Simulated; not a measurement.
# Pb3La, r2SCAN: a self-consistent calculation at fixed positions

Program: an electronic-structure code (development build), plane waves with its own PAW datasets. The cell is a known structure type with other elements put in, then strained and with its atoms displaced. It was generated, and needn't be a real material.

## Input

Lengths are in Å, energies in eV and positions fractional. Keys for the starting density, mixing and convergence are left out.

```yaml
crystal:
  lattice:
    - [4.92567, -0.023699, 0.006533]
    - [-0.023699, 4.976598, -0.013083]
    - [0.006533, -0.013083, 4.882081]
  atoms:
    - { symbol: Pb, position: [0.005948, 0.495982, 0.498355] }
    - { symbol: Pb, position: [0.500249, 0.007459, 0.491651] }
    - { symbol: Pb, position: [0.517018, 0.510925, 0.019186] }
    - { symbol: La, position: [0.998903, 0.013542, 0.0215] }
kpoints:
  mp_grid: { grid: [4, 4, 4], shift: [0.5, 0.5, 0.0] }
magnetization:
  spin_polarized: false
scf:
  occupations: { method: gaussian, width: 0.0207 }
  lower_state_search: "off"
hamiltonian:
  pseudopotentials: { kind: paw }
  xc: r2scan
basis:
  ecutwfc: 500
```

## Result

- Free energy: -42029.3649 eV per cell, -10507.3412 eV per atom (its zero depends on the PAW datasets)
- Energy extrapolated to zero smearing: -42029.3645 eV per cell
- Valence electrons: 53
- k-points at the start of the run: 32
- Spin: not polarised

Electrons near each atom are the smooth valence density's integral over a sphere (radii in Å: Pb 1.40, La 1.40). The spheres may overlap, only waves up to 11 Å⁻¹ are summed, and the values aren't ionic charges.

| Atom | Electrons |
|---|---|
| Pb 1 | 12.06 |
| Pb 2 | 12.07 |
| Pb 3 | 12.06 |
| La 4 | 8.19 |

Long-wave Fourier components of the smooth valence density, as its integral over the cell times exp(-iG·r), in electrons:

| h k l | d, Å | Re | Im |
|---|---|---|---|
| 0 1 0 | 4.976 | -3.66 | -0.66 |
| 1 0 0 | 4.926 | -3.60 | 0.82 |
| 0 0 1 | 4.882 | -3.78 | -2.92 |
| 1 -1 0 | 3.518 | -3.73 | 0.29 |
| 0 1 -1 | 3.494 | -3.68 | 0.79 |
| 1 1 0 | 3.484 | -3.88 | -1.37 |
| 0 1 1 | 3.476 | -3.71 | 0.79 |
| 1 0 1 | 3.472 | -3.56 | 1.98 |
| 1 0 -1 | 3.463 | -3.78 | 0.54 |
| 1 -1 1 | 2.862 | 24.8 | -0.96 |
| 1 -1 -1 | 2.846 | 24.6 | 0.83 |
| 1 1 -1 | 2.838 | 24.6 | -1.05 |
| 1 1 1 | 2.833 | 24.2 | -2.79 |
| 0 2 0 | 2.488 | 20.5 | -1.53 |

This state isn't known to be the ground state.
